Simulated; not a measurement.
# Be4Pd4, PBE: a self-consistent calculation at fixed positions

Program: an electronic-structure code (development build), plane waves with its own PAW datasets. The cell is strained, with displaced atoms. It was generated, and needn't be a real material.

## Input

Lengths are in Å, energies in eV and positions fractional. Keys for the starting density, mixing and convergence are left out.

```yaml
crystal:
  lattice:
    - [2.785501, 2.710309, -2.720107]
    - [-2.727179, 2.687155, 2.755275]
    - [2.733927, 0.046745, 2.715278]
  atoms:
    - { symbol: Be, position: [0.002755, 0.969309, 0.979998] }
    - { symbol: Be, position: [0.4929, 0.502778, 0.93989] }
    - { symbol: Be, position: [0.738805, 0.27972, 0.534034] }
    - { symbol: Be, position: [0.251619, 0.748854, 0.438388] }
    - { symbol: Pd, position: [0.208528, 0.230364, 0.521929] }
    - { symbol: Pd, position: [0.73514, 0.73851, 0.517241] }
    - { symbol: Pd, position: [0.489917, 0.952909, 0.977766] }
    - { symbol: Pd, position: [0.969138, 0.460927, 0.068677] }
kpoints:
  mp_grid: { grid: [4, 4, 5], shift: [0.0, 0.0, 0.0] }
magnetization:
  spin_polarized: false
scf:
  occupations: { method: fermi_dirac }
  lower_state_search: "off"
hamiltonian:
  pseudopotentials: { kind: paw }
  xc: pbe
basis:
  ecutwfc: 420
```

## Result

- Free energy: -28264.6907 eV per cell, -3533.0863 eV per atom (its zero depends on the PAW datasets)
- Energy extrapolated to zero smearing: -28264.6411 eV per cell
- Valence electrons: 80
- k-points at the start of the run: 42
- Spin: not polarised

Electrons near each atom are the smooth valence density's integral over a sphere (radii in Å: Be 1.31, Pd 1.40). The spheres may overlap, only waves up to 11 Å⁻¹ are summed, and the values aren't ionic charges.

| Atom | Electrons |
|---|---|
| Be 1 | 2.65 |
| Be 2 | 2.85 |
| Be 3 | 2.80 |
| Be 4 | 2.78 |
| Pd 5 | 17.83 |
| Pd 6 | 17.95 |
| Pd 7 | 17.87 |
| Pd 8 | 17.91 |

Long-wave Fourier components of the smooth valence density, as its integral over the cell times exp(-iG·r), in electrons:

| h k l | d, Å | Re | Im |
|---|---|---|---|
| 1 0 0 | 4.444 | 2.06 | 2.24 |
| 0 1 0 | 4.420 | 0.28 | 1.06 |
| 1 -1 0 | 3.885 | 0.26 | 5.66 |
| 0 0 1 | 3.852 | -1.16 | -0.11 |
| 1 0 1 | 2.946 | -1.93 | -5.36 |
| 0 1 1 | 2.928 | -0.63 | 6.97 |
| 0 1 -1 | 2.881 | 1.32 | -5.18 |
| 1 0 -1 | 2.877 | -3.82 | 6.89 |
| 1 -1 1 | 2.745 | -40.0 | 7.46 |
| 1 -1 -1 | 2.726 | -39.2 | -4.74 |
| 1 1 0 | 2.698 | -38.0 | -14.0 |
| 2 -1 0 | 2.340 | 2.54 | -2.26 |
| 1 -2 0 | 2.329 | 0.36 | 1.85 |
| 1 1 1 | 2.236 | 0.78 | -1.45 |

This state isn't known to be the ground state.
